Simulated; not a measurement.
# La2Pd2Rb2O6, r2SCAN: a self-consistent calculation at fixed positions

Program: an electronic-structure code (development build), plane waves with its own PAW datasets. The cell is a known structure type with other elements put in, then strained and with its atoms displaced. It was generated, and needn't be a real material.

## Input

Lengths are in Å, energies in eV and positions fractional. Keys for the starting density, mixing and convergence are left out.

```yaml
crystal:
  lattice:
    - [0.00354, 4.106112, 6.0e-05]
    - [6.910664, -2.047092, 0.004086]
    - [2.062568, 0.001676, -7.398418]
  atoms:
    - { symbol: La, position: [0.62195, 0.273908, 0.90876] }
    - { symbol: La, position: [0.404563, 0.658992, 0.130937] }
    - { symbol: Pd, position: [0.989805, 0.028229, 0.24409] }
    - { symbol: Pd, position: [0.987911, 0.008163, 0.758951] }
    - { symbol: Rb, position: [0.35385, 0.728341, 0.53992] }
    - { symbol: Rb, position: [0.666071, 0.283554, 0.439624] }
    - { symbol: O, position: [0.894007, 0.694694, 0.872215] }
    - { symbol: O, position: [0.080887, 0.305434, 0.133914] }
    - { symbol: O, position: [0.515092, 0.972579, 0.775688] }
    - { symbol: O, position: [0.463241, 0.985932, 0.200656] }
    - { symbol: O, position: [0.13943, 0.309753, 0.703623] }
    - { symbol: O, position: [0.873517, 0.704606, 0.241683] }
kpoints:
  mp_grid: { grid: [5, 3, 3], shift: [0.5, 0.0, 0.5] }
magnetization:
  spin_polarized: false
scf:
  occupations: { method: fermi_dirac }
  lower_state_search: "off"
hamiltonian:
  pseudopotentials: { kind: paw }
  xc: r2scan
basis:
  ecutwfc: 500
```

## Result

- Free energy: -36475.2019 eV per cell, -3039.6002 eV per atom (its zero depends on the PAW datasets)
- Energy extrapolated to zero smearing: -36475.1880 eV per cell
- Valence electrons: 112
- k-points at the start of the run: 23
- Spin: not polarised

Electrons near each atom are the smooth valence density's integral over a sphere (radii in Å: La 1.40, Pd 1.40, Rb 1.40, O 0.95). The spheres may overlap, only waves up to 11 Å⁻¹ are summed, and the values aren't ionic charges.

| Atom | Electrons |
|---|---|
| La 1 | 8.11 |
| La 2 | 8.33 |
| Pd 3 | 17.51 |
| Pd 4 | 17.58 |
| Rb 5 | 7.51 |
| Rb 6 | 7.53 |
| O 7 | 5.55 |
| O 8 | 5.71 |
| O 9 | 5.68 |
| O 10 | 5.65 |
| O 11 | 5.65 |
| O 12 | 5.74 |

Long-wave Fourier components of the smooth valence density, as its integral over the cell times exp(-iG·r), in electrons:

| h k l | d, Å | Re | Im |
|---|---|---|---|
| 0 0 1 | 7.400 | 9.93 | -2.74 |
| 0 1 0 | 6.660 | 27.5 | -3.06 |
| 0 1 1 | 5.780 | 5.38 | 2.62 |
| 0 1 -1 | 4.399 | -3.69 | -2.15 |
| 1 0 0 | 3.926 | 17.8 | 2.73 |
| 1 -1 0 | 3.922 | 12.8 | 7.17 |
| 0 0 2 | 3.700 | -35.1 | -3.50 |
| 0 1 2 | 3.680 | -29.4 | 1.70 |
| 1 0 1 | 3.587 | 3.27 | 2.64 |
| 1 -1 -1 | 3.584 | 2.38 | -1.25 |
| 0 2 1 | 3.396 | -5.76 | -2.46 |
| 1 0 -1 | 3.360 | 2.91 | 2.31 |
| 1 -1 1 | 3.357 | 5.64 | -1.94 |
| 0 2 0 | 3.330 | 2.88 | -4.91 |

This state isn't known to be the ground state.
